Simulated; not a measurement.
# Ag4Zr4, PBEsol: a self-consistent calculation at fixed positions

Program: an electronic-structure code (development build), plane waves with its own PAW datasets. The cell is disordered. It was generated, and needn't be a real material.

## Input

Lengths are in Å, energies in eV and positions fractional. Keys for the starting density, mixing and convergence are left out.

```yaml
crystal:
  lattice:
    - [4.651245, 0.94765, 0.044733]
    - [0.438411, 6.763501, 0.230543]
    - [-0.411973, 0.716985, 5.44692]
  atoms:
    - { symbol: Ag, position: [0.055211, 0.873539, 0.583946] }
    - { symbol: Ag, position: [0.492005, 0.039106, 0.611241] }
    - { symbol: Ag, position: [0.068004, 0.545969, 0.902618] }
    - { symbol: Ag, position: [0.23146, 0.480105, 0.369139] }
    - { symbol: Zr, position: [0.338427, 0.103973, 0.079622] }
    - { symbol: Zr, position: [0.798442, 0.261451, 0.306208] }
    - { symbol: Zr, position: [0.652327, 0.701056, 0.3686] }
    - { symbol: Zr, position: [0.629723, 0.373213, 0.779003] }
kpoints:
  mp_grid: { grid: [4, 3, 4], shift: [0.0, 0.5, 0.5] }
magnetization:
  spin_polarized: false
scf:
  occupations: { method: gaussian, width: 0.0923 }
  lower_state_search: "off"
hamiltonian:
  pseudopotentials: { kind: paw }
  xc: pbesol
basis:
  ecutwfc: 420
```

## Result

- Free energy: -46599.4724 eV per cell, -5824.9340 eV per atom (its zero depends on the PAW datasets)
- Energy extrapolated to zero smearing: -46599.4548 eV per cell
- Valence electrons: 124
- k-points at the start of the run: 24
- Spin: not polarised

Electrons near each atom are the smooth valence density's integral over a sphere (radii in Å: Ag 1.40, Zr 1.40). The spheres may overlap, only waves up to 11 Å⁻¹ are summed, and the values aren't ionic charges.

| Atom | Electrons |
|---|---|
| Ag 1 | 18.26 |
| Ag 2 | 18.37 |
| Ag 3 | 18.24 |
| Ag 4 | 18.36 |
| Zr 5 | 10.13 |
| Zr 6 | 10.29 |
| Zr 7 | 10.12 |
| Zr 8 | 10.22 |

Long-wave Fourier components of the smooth valence density, as its integral over the cell times exp(-iG·r), in electrons:

| h k l | d, Å | Re | Im |
|---|---|---|---|
| 0 1 0 | 6.443 | -7.64 | -2.94 |
| 0 0 1 | 5.421 | -24.4 | 5.41 |
| 1 0 0 | 4.564 | 2.47 | -14.0 |
| 0 1 1 | 4.559 | -21.8 | 1.43 |
| 1 1 0 | 4.321 | -13.2 | 22.2 |
| 0 1 -1 | 3.831 | -9.80 | -19.9 |
| 1 0 -1 | 3.645 | 8.05 | -3.06 |
| 1 1 1 | 3.443 | -17.9 | -5.59 |
| 1 0 1 | 3.356 | 5.01 | 0.92 |
| 1 -1 0 | 3.322 | -20.4 | -10.5 |
| 1 1 -1 | 3.318 | -2.93 | -6.92 |
| 0 2 0 | 3.221 | 25.3 | 0.61 |
| 1 2 0 | 3.053 | -2.96 | -14.9 |
| 1 -1 -1 | 3.045 | -29.1 | 9.34 |

This state isn't known to be the ground state.
